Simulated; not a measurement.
# Ir4Ce2Sn4, r2SCAN +U: a self-consistent calculation at fixed positions

Program: an electronic-structure code (development build), plane waves with its own PAW datasets. The cell matches entry 1528056 of the Crystallography Open Database, at 1.004 times its volume per atom.

## Input

Lengths are in Å, energies in eV and positions fractional. Keys for the starting density, mixing and convergence are left out.

```yaml
crystal:
  lattice:
    - [4.50525355, 0.0, 0.0]
    - [0.0, 4.50525355, 0.0]
    - [0.0, 0.0, 10.05796103]
  atoms:
    - { symbol: Ir, position: [0.0, 0.5, 0.6391] }
    - { symbol: Ir, position: [0.5, 0.0, 0.3609] }
    - { symbol: Ce, position: [0.0, 0.5, 0.2434] }
    - { symbol: Ce, position: [0.5, 0.0, 0.7566] }
    - { symbol: Sn, position: [0.0, 0.0, 0.5] }
    - { symbol: Sn, position: [0.5, 0.5, 0.5] }
    - { symbol: Ir, position: [0.0, 0.0, 0.0] }
    - { symbol: Ir, position: [0.5, 0.5, 0.0] }
    - { symbol: Sn, position: [0.0, 0.5, 0.894] }
    - { symbol: Sn, position: [0.5, 0.0, 0.106] }
kpoints:
  mp_grid: { grid: [4, 4, 2], shift: [0.0, 0.0, 0.0] }
magnetization:
  spin_polarized: true
scf:
  occupations: { method: fermi_dirac, width: 0.0864 }
hamiltonian:
  pseudopotentials: { kind: paw }
  xc: r2scan
  hubbard:
    projectors: all-electron-ortho-atomic
    sites:
      - { species: Ce, l: f, u: 7.11, j: 0.41 }
      - { species: Ir, l: d, u: 4.28, j: 0.91 }
basis:
  ecutwfc: 500
```

## Result

- Free energy: -85123.6187 eV per cell, -8512.3619 eV per atom (its zero depends on the PAW datasets)
- Energy extrapolated to zero smearing: -85123.5413 eV per cell
- Valence electrons: 148
- k-points at the start of the run: 12
- Spin: collinear
- Total spin moment of the cell: about 2.9 μB

Electrons near each atom are the smooth valence density's integral over a sphere (radii in Å: Ir 1.40, Ce 1.40, Sn 1.40). The spheres may overlap, only waves up to 11 Å⁻¹ are summed, and the values aren't ionic charges. The spin moments are the program's own, from other spheres that don't overlap.

| Atom | Electrons | Spin moment, μB |
|---|---|---|
| Ir 1 | 16.31 | -0.01 |
| Ir 2 | 16.31 | -0.01 |
| Ce 3 | 9.22 | 1.03 |
| Ce 4 | 9.22 | 1.03 |
| Sn 5 | 12.51 | 0.00 |
| Sn 6 | 12.51 | 0.00 |
| Ir 7 | 16.44 | 0.35 |
| Ir 8 | 16.44 | 0.35 |
| Sn 9 | 12.88 | 0.00 |
| Sn 10 | 12.88 | 0.00 |

Long-wave Fourier components of the smooth valence density, as its integral over the cell times exp(-iG·r), in electrons:

| h k l | d, Å | Re | Im |
|---|---|---|---|
| 0 0 1 | 10.058 | 6.82 | 0.00 |
| 0 0 2 | 5.029 | 34.4 | 0.00 |
| 0 1 1 | 4.112 | 0.00 | -18.6 |
| 0 1 -1 | 4.112 | 0.00 | 18.6 |
| 1 0 1 | 4.112 | 0.00 | 18.6 |
| 1 0 -1 | 4.112 | 0.00 | -18.6 |
| 0 1 2 | 3.356 | 0.00 | 5.56 |
| 0 1 -2 | 3.356 | 0.00 | -5.56 |
| 1 0 2 | 3.356 | 0.00 | -5.56 |
| 1 0 -2 | 3.356 | 0.00 | 5.56 |
| 0 0 3 | 3.353 | 15.1 | 0.00 |
| 1 1 0 | 3.186 | -9.84 | 0.00 |
| 1 -1 0 | 3.186 | -9.84 | 0.00 |
| 1 1 1 | 3.037 | 3.68 | 0.00 |

This state isn't known to be the ground state. An open f shell has many self-consistent states, and a run often ends in a higher one.
